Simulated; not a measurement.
# Br4Cu2, PBE: a self-consistent calculation at fixed positions

Program: an electronic-structure code (development build), plane waves with its own PAW datasets. The cell is a crystal's, with a point defect. It was generated, and needn't be a real material.

## Input

Lengths are in Å, energies in eV and positions fractional. Keys for the starting density, mixing and convergence are left out.

```yaml
crystal:
  lattice:
    - [3.64814, 5.134436, -0.049417]
    - [3.551469, -1.644609, 0.015169]
    - [-0.144194, -1.639515, -6.124765]
  atoms:
    - { symbol: Br, position: [0.01687, 0.961397, 0.006644] }
    - { symbol: Cu, position: [0.533182, 0.474111, 0.02542] }
    - { symbol: Br, position: [0.240289, 0.988232, 0.748489] }
    - { symbol: Br, position: [0.737211, 0.441529, 0.776838] }
    - { symbol: Cu, position: [0.246831, 0.536329, 0.226361] }
    - { symbol: Br, position: [0.763857, 0.039328, 0.244536] }
kpoints:
  mp_grid: { grid: [3, 5, 3], shift: [0.0, 0.5, 0.0] }
magnetization:
  spin_polarized: false
scf:
  occupations: { method: fermi_dirac }
  lower_state_search: "off"
hamiltonian:
  pseudopotentials: { kind: paw }
  xc: pbe
basis:
  ecutwfc: 420
```

## Result

- Free energy: -24379.7385 eV per cell, -4063.2897 eV per atom (its zero depends on the PAW datasets)
- Energy extrapolated to zero smearing: -24379.7297 eV per cell
- Valence electrons: 66
- k-points at the start of the run: 23
- Spin: not polarised

Electrons near each atom are the smooth valence density's integral over a sphere (radii in Å: Br 1.40, Cu 1.40). The spheres may overlap, only waves up to 11 Å⁻¹ are summed, and the values aren't ionic charges.

| Atom | Electrons |
|---|---|
| Br 1 | 6.42 |
| Cu 2 | 18.76 |
| Br 3 | 6.08 |
| Br 4 | 6.27 |
| Cu 5 | 18.42 |
| Br 6 | 6.22 |

Long-wave Fourier components of the smooth valence density, as the integral over the cell of the density times exp(-iG·r), in electrons:

| h k l | d, Å | Re | Im |
|---|---|---|---|
| 0 0 1 | 6.140 | 26.6 | -14.8 |
| 1 0 0 | 6.017 | -11.0 | -8.86 |
| 1 0 -1 | 4.918 | -0.33 | -0.16 |
| 1 0 1 | 3.865 | -22.8 | 2.77 |
| 0 1 0 | 3.816 | -23.4 | -0.09 |
| 1 1 0 | 3.574 | 25.7 | 11.4 |
| 0 1 1 | 3.446 | -11.1 | 12.5 |
| 1 1 -1 | 3.115 | -4.55 | 6.52 |
| 0 0 2 | 3.070 | -5.97 | -8.70 |
| 0 1 -1 | 3.068 | -17.3 | -15.1 |
| 1 1 1 | 3.063 | 40.1 | -3.26 |
| 1 0 -2 | 3.041 | -6.87 | 9.79 |
| 2 0 0 | 3.008 | -7.01 | -7.52 |
| 2 0 -1 | 2.996 | 13.3 | -15.8 |

This state isn't known to be the ground state.
